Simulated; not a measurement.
# MnCo, PBE: a self-consistent calculation at fixed positions

Program: an electronic-structure code (development build), plane waves with its own PAW datasets. The cell is a known structure type with other elements put in, at an estimated volume. It was generated, and needn't be a real material.

## Input

Lengths are in Å, energies in eV and positions fractional. Keys for the starting density, mixing and convergence are left out.

```yaml
crystal:
  lattice:
    - [2.56732566, 0.0, 0.0]
    - [-1.28366283, 2.22336924, 0.0]
    - [0.0, 0.0, 4.15906756]
  atoms:
    - { symbol: Mn, position: [0.333333333, 0.666666667, 0.25], spin: 3.91, spin_axis: [-0.30231, -0.10392, 0.94753] }
    - { symbol: Co, position: [0.666666667, 0.333333333, 0.75], spin: 2.61, spin_axis: [0.82493, 0.52604, -0.2068] }
kpoints:
  mp_grid: { grid: [8, 8, 4], shift: [0.0, 0.0, 0.0] }
magnetization:
  noncollinear: true
  spin_orbit: false
scf:
  occupations: { method: fermi_dirac }
hamiltonian:
  pseudopotentials: { kind: paw }
  xc: pbe
basis:
  ecutwfc: 420
```

## Result

The moments were held by a constraint that the input above leaves out: spin_locking {"lock_directions": true}.

- Free energy: -9024.6842 eV per cell, -4512.3421 eV per atom (its zero depends on the PAW datasets)
- Energy extrapolated to zero smearing: -9024.6252 eV per cell
- Valence electrons: 32
- k-points at the start of the run: 30
- Spin: spinor wavefunctions, with every site's spin moment under 0.01 μB

Electrons near each atom are the smooth valence density's integral over a sphere (radii in Å: Mn 1.40, Co 1.39). The spheres may overlap, only waves up to 11 Å⁻¹ are summed, and the values aren't ionic charges.

| Atom | Electrons |
|---|---|
| Mn 1 | 14.82 |
| Co 2 | 16.90 |

Long-wave Fourier components of the smooth valence density, as its integral over the cell times exp(-iG·r), in electrons:

| h k l | d, Å | Re | Im |
|---|---|---|---|
| 0 0 1 | 4.159 | 0.00 | 2.15 |
| 0 1 0 | 2.223 | -9.30 | -1.87 |
| 1 0 0 | 2.223 | -9.30 | 1.87 |
| 1 -1 0 | 2.223 | -9.30 | -1.87 |
| 0 0 2 | 2.079 | -17.6 | 0.00 |
| 0 1 1 | 1.961 | 14.4 | -1.05 |
| 0 1 -1 | 1.961 | -14.4 | 1.05 |
| 1 0 1 | 1.961 | -14.4 | -1.05 |
| 1 0 -1 | 1.961 | 14.4 | 1.05 |
| 1 -1 1 | 1.961 | 14.4 | -1.05 |
| 1 -1 -1 | 1.961 | -14.4 | 1.05 |
| 0 1 2 | 1.519 | 6.23 | 1.64 |
| 0 1 -2 | 1.519 | 6.23 | 1.64 |
| 1 0 2 | 1.519 | 6.23 | -1.64 |
